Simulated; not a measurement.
# Pt4Zr4Ge4, revPBE: a self-consistent calculation at fixed positions

Program: an electronic-structure code (development build), plane waves with its own PAW datasets. The cell is a known structure type with other elements put in, at an estimated volume, with no exact symmetry. It was generated, and needn't be a real material.

## Input

Lengths are in Å, energies in eV and positions fractional. Keys for the starting density, mixing and convergence are left out.

```yaml
crystal:
  lattice:
    - [6.73573469, 0.00307186, -0.14954521]
    - [0.00183461, 3.95498177, 0.0163485]
    - [-0.1721569, 0.03152152, 7.64799062]
  atoms:
    - { symbol: Pt, position: [0.145677, 0.231436, 0.06172] }
    - { symbol: Pt, position: [0.357814, 0.764695, 0.56432] }
    - { symbol: Pt, position: [0.641789, 0.233133, 0.437593] }
    - { symbol: Pt, position: [0.858334, 0.726159, 0.928056] }
    - { symbol: Zr, position: [0.035851, 0.234114, 0.679362] }
    - { symbol: Zr, position: [0.469848, 0.725549, 0.17755] }
    - { symbol: Zr, position: [0.513071, 0.242713, 0.818158] }
    - { symbol: Zr, position: [0.979145, 0.731475, 0.316906] }
    - { symbol: Ge, position: [0.26086, 0.231761, 0.389035] }
    - { symbol: Ge, position: [0.247313, 0.734184, 0.873627] }
    - { symbol: Ge, position: [0.766396, 0.251451, 0.129869] }
    - { symbol: Ge, position: [0.748132, 0.768952, 0.610936] }
kpoints:
  mp_grid: { grid: [3, 5, 3], shift: [0.0, 0.5, 0.0] }
magnetization:
  spin_polarized: false
scf:
  occupations: { method: fermi_dirac }
  lower_state_search: "off"
hamiltonian:
  pseudopotentials: { kind: paw }
  xc: revpbe
basis:
  ecutwfc: 420
```

## Result

- Free energy: -84093.1539 eV per cell, -7007.7628 eV per atom (its zero depends on the PAW datasets)
- Energy extrapolated to zero smearing: -84093.1101 eV per cell
- Valence electrons: 176
- k-points at the start of the run: 23
- Spin: not polarised

Electrons near each atom are the smooth valence density's integral over a sphere (radii in Å: Pt 1.40, Zr 1.40, Ge 1.40). The spheres may overlap, only waves up to 11 Å⁻¹ are summed, and the values aren't ionic charges.

| Atom | Electrons |
|---|---|
| Pt 1 | 17.21 |
| Pt 2 | 17.31 |
| Pt 3 | 17.27 |
| Pt 4 | 17.17 |
| Zr 5 | 10.07 |
| Zr 6 | 10.01 |
| Zr 7 | 10.05 |
| Zr 8 | 10.05 |
| Ge 9 | 13.56 |
| Ge 10 | 13.52 |
| Ge 11 | 13.39 |
| Ge 12 | 13.51 |

Long-wave Fourier components of the smooth valence density, as the integral over the cell of the density times exp(-iG·r), in electrons:

| h k l | d, Å | Re | Im |
|---|---|---|---|
| 0 0 1 | 7.642 | -2.02 | 0.97 |
| 1 0 0 | 6.731 | 0.14 | -2.34 |
| 1 0 -1 | 5.167 | 18.7 | -0.67 |
| 1 0 1 | 4.943 | 22.5 | -1.05 |
| 0 1 0 | 3.955 | 2.63 | -0.20 |
| 0 0 2 | 3.821 | 19.4 | 0.46 |
| 0 1 1 | 3.524 | -28.6 | 0.69 |
| 0 1 -1 | 3.501 | 17.4 | -0.48 |
| 1 1 0 | 3.412 | -1.92 | -1.28 |
| 1 -1 0 | 3.408 | -0.71 | -1.63 |
| 1 0 -2 | 3.389 | -11.3 | -0.04 |
| 2 0 0 | 3.365 | -26.2 | 3.27 |
| 1 0 2 | 3.261 | 9.41 | -1.03 |
| 1 -1 -1 | 3.148 | 3.99 | -1.41 |

This state isn't known to be the ground state.
